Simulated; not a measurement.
# V8As7Sb, PBE: a self-consistent calculation at fixed positions

Program: an electronic-structure code (development build), plane waves with its own PAW datasets. The cell is a crystal's, with a point defect. It was generated, and needn't be a real material.

## Input

Lengths are in Å, energies in eV and positions fractional. Keys for the starting density, mixing and convergence are left out.

```yaml
crystal:
  lattice:
    - [5.751157, -0.040535, 0.018742]
    - [-0.051697, 7.283624, -0.03316]
    - [0.024694, -0.034257, 7.464511]
  atoms:
    - { symbol: V, position: [0.456035, 0.127087, 0.86239] }
    - { symbol: V, position: [0.033232, 0.886363, 0.358419] }
    - { symbol: V, position: [0.952992, 0.398314, 0.122484] }
    - { symbol: V, position: [0.546456, 0.598529, 0.61981] }
    - { symbol: V, position: [0.57679, 0.890442, 0.118142] }
    - { symbol: V, position: [0.960921, 0.126942, 0.618615] }
    - { symbol: V, position: [0.076604, 0.620191, 0.864844] }
    - { symbol: V, position: [0.460681, 0.341697, 0.362971] }
    - { symbol: As, position: [0.134253, 0.060032, 0.10907] }
    - { symbol: As, position: [0.380479, 0.914197, 0.60398] }
    - { symbol: Sb, position: [0.580769, 0.427732, 0.88475] }
    - { symbol: As, position: [0.844177, 0.560539, 0.398363] }
    - { symbol: As, position: [0.851931, 0.925153, 0.893221] }
    - { symbol: As, position: [0.632902, 0.064829, 0.361861] }
    - { symbol: As, position: [0.352402, 0.55859, 0.138877] }
    - { symbol: As, position: [0.164569, 0.432381, 0.607353] }
kpoints:
  mp_grid: { grid: [3, 3, 3], shift: [0.5, 0.0, 0.5] }
magnetization:
  spin_polarized: false
scf:
  occupations: { method: fermi_dirac }
  lower_state_search: "off"
hamiltonian:
  pseudopotentials: { kind: paw }
  xc: pbe
basis:
  ecutwfc: 420
```

## Result

- Free energy: -63769.6177 eV per cell, -3985.6011 eV per atom (its zero depends on the PAW datasets)
- Energy extrapolated to zero smearing: -63769.2539 eV per cell
- Valence electrons: 224
- k-points at the start of the run: 14
- Spin: not polarised

Electrons near each atom are the smooth valence density's integral over a sphere (radii in Å: V 1.40, As 1.40, Sb 1.40). The spheres may overlap, only waves up to 11 Å⁻¹ are summed, and the values aren't ionic charges.

| Atom | Electrons |
|---|---|
| V 1 | 12.26 |
| V 2 | 12.09 |
| V 3 | 12.03 |
| V 4 | 12.40 |
| V 5 | 12.28 |
| V 6 | 11.91 |
| V 7 | 12.02 |
| V 8 | 12.25 |
| As 9 | 14.22 |
| As 10 | 14.13 |
| Sb 11 | 13.59 |
| As 12 | 14.25 |
| As 13 | 14.29 |
| As 14 | 14.48 |
| As 15 | 14.31 |
| As 16 | 14.31 |

Long-wave Fourier components of the smooth valence density, as its integral over the cell times exp(-iG·r), in electrons:

| h k l | d, Å | Re | Im |
|---|---|---|---|
| 0 0 1 | 7.464 | -1.11 | -3.99 |
| 0 1 0 | 7.283 | -0.29 | -2.40 |
| 1 0 0 | 5.751 | -6.62 | -2.15 |
| 0 1 -1 | 5.237 | 5.07 | 4.74 |
| 0 1 1 | 5.189 | 2.64 | -2.55 |
| 1 0 1 | 4.570 | 7.26 | -3.64 |
| 1 -1 0 | 4.545 | 5.03 | 3.12 |
| 1 0 -1 | 4.541 | -3.54 | 1.65 |
| 1 1 0 | 4.483 | -0.53 | 12.2 |
| 1 -1 1 | 3.900 | 0.97 | 3.31 |
| 1 -1 -1 | 3.863 | 6.96 | 0.60 |
| 1 1 -1 | 3.844 | 1.82 | 7.20 |
| 1 1 1 | 3.842 | 2.27 | 9.69 |
| 0 0 2 | 3.732 | 7.49 | -1.28 |

This state isn't known to be the ground state.
